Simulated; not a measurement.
# Pd6Yb2B2, PBE +U: a self-consistent calculation at fixed positions

Program: an electronic-structure code (development build), plane waves with its own PAW datasets. The cell is strained, with displaced atoms. It was generated, and needn't be a real material.

## Input

Lengths are in Å, energies in eV and positions fractional. Keys for the starting density, mixing and convergence are left out.

```yaml
crystal:
  lattice:
    - [8.298628, 0.005521, 0.063226]
    - [0.002761, 4.147081, -0.006292]
    - [0.031613, -0.006292, 4.176779]
  atoms:
    - { symbol: Pd, position: [0.997537, 0.506176, 0.48125] }
    - { symbol: Pd, position: [0.496405, 0.501608, 0.551918] }
    - { symbol: Pd, position: [0.243104, 0.97652, 0.486287] }
    - { symbol: Pd, position: [0.749779, 0.929691, 0.496434] }
    - { symbol: Pd, position: [0.243956, 0.498236, 0.02323] }
    - { symbol: Pd, position: [0.768339, 0.540853, 0.015279] }
    - { symbol: Yb, position: [0.992535, 4.4e-05, 0.989096] }
    - { symbol: Yb, position: [0.515361, 0.980392, 0.008993] }
    - { symbol: B, position: [0.247258, 0.462264, 0.524304] }
    - { symbol: B, position: [0.735904, 0.493653, 0.490843] }
kpoints:
  mp_grid: { grid: [2, 4, 4], shift: [0.0, 0.5, 0.0] }
magnetization:
  spin_polarized: true
scf:
  occupations: { method: fermi_dirac, width: 0.0448 }
hamiltonian:
  pseudopotentials: { kind: paw }
  xc: pbe
  hubbard:
    projectors: all-electron-ortho-atomic
    sites: [{ species: Yb, l: f, u_eff: 5.36 }]
basis:
  ecutwfc: 420
```

## Result

- Free energy: -69741.4572 eV per cell, -6974.1457 eV per atom (its zero depends on the PAW datasets)
- Energy extrapolated to zero smearing: -69741.4297 eV per cell
- Valence electrons: 162
- k-points at the start of the run: 16
- Spin: collinear, with every site's spin moment under 0.01 μB

Electrons near each atom are the smooth valence density's integral over a sphere (radii in Å: Pd 1.40, Yb 1.40, B 1.15). The spheres may overlap, only waves up to 11 Å⁻¹ are summed, and the values aren't ionic charges.

| Atom | Electrons |
|---|---|
| Pd 1 | 17.62 |
| Pd 2 | 17.66 |
| Pd 3 | 17.59 |
| Pd 4 | 17.85 |
| Pd 5 | 17.58 |
| Pd 6 | 17.73 |
| Yb 7 | 22.37 |
| Yb 8 | 22.31 |
| B 9 | 3.40 |
| B 10 | 3.68 |

Long-wave Fourier components of the smooth valence density, as its integral over the cell times exp(-iG·r), in electrons:

| h k l | d, Å | Re | Im |
|---|---|---|---|
| 1 0 0 | 8.298 | 3.19 | 3.01 |
| 0 0 1 | 4.176 | 6.98 | -1.68 |
| 2 0 0 | 4.149 | 6.38 | -0.36 |
| 0 1 0 | 4.147 | 5.17 | 14.1 |
| 1 0 1 | 3.753 | 0.11 | -1.21 |
| 1 1 0 | 3.712 | -9.01 | 0.63 |
| 1 0 -1 | 3.708 | 2.04 | 6.50 |
| 1 -1 0 | 3.708 | 6.83 | 3.45 |
| 2 0 1 | 2.966 | 12.7 | 7.08 |
| 0 1 -1 | 2.947 | 12.6 | -1.29 |
| 0 1 1 | 2.938 | 14.0 | -2.70 |
| 2 1 0 | 2.935 | 12.3 | -11.2 |
| 2 -1 0 | 2.931 | 12.6 | 1.58 |
| 2 0 -1 | 2.921 | 13.4 | -5.76 |

This state isn't known to be the ground state.
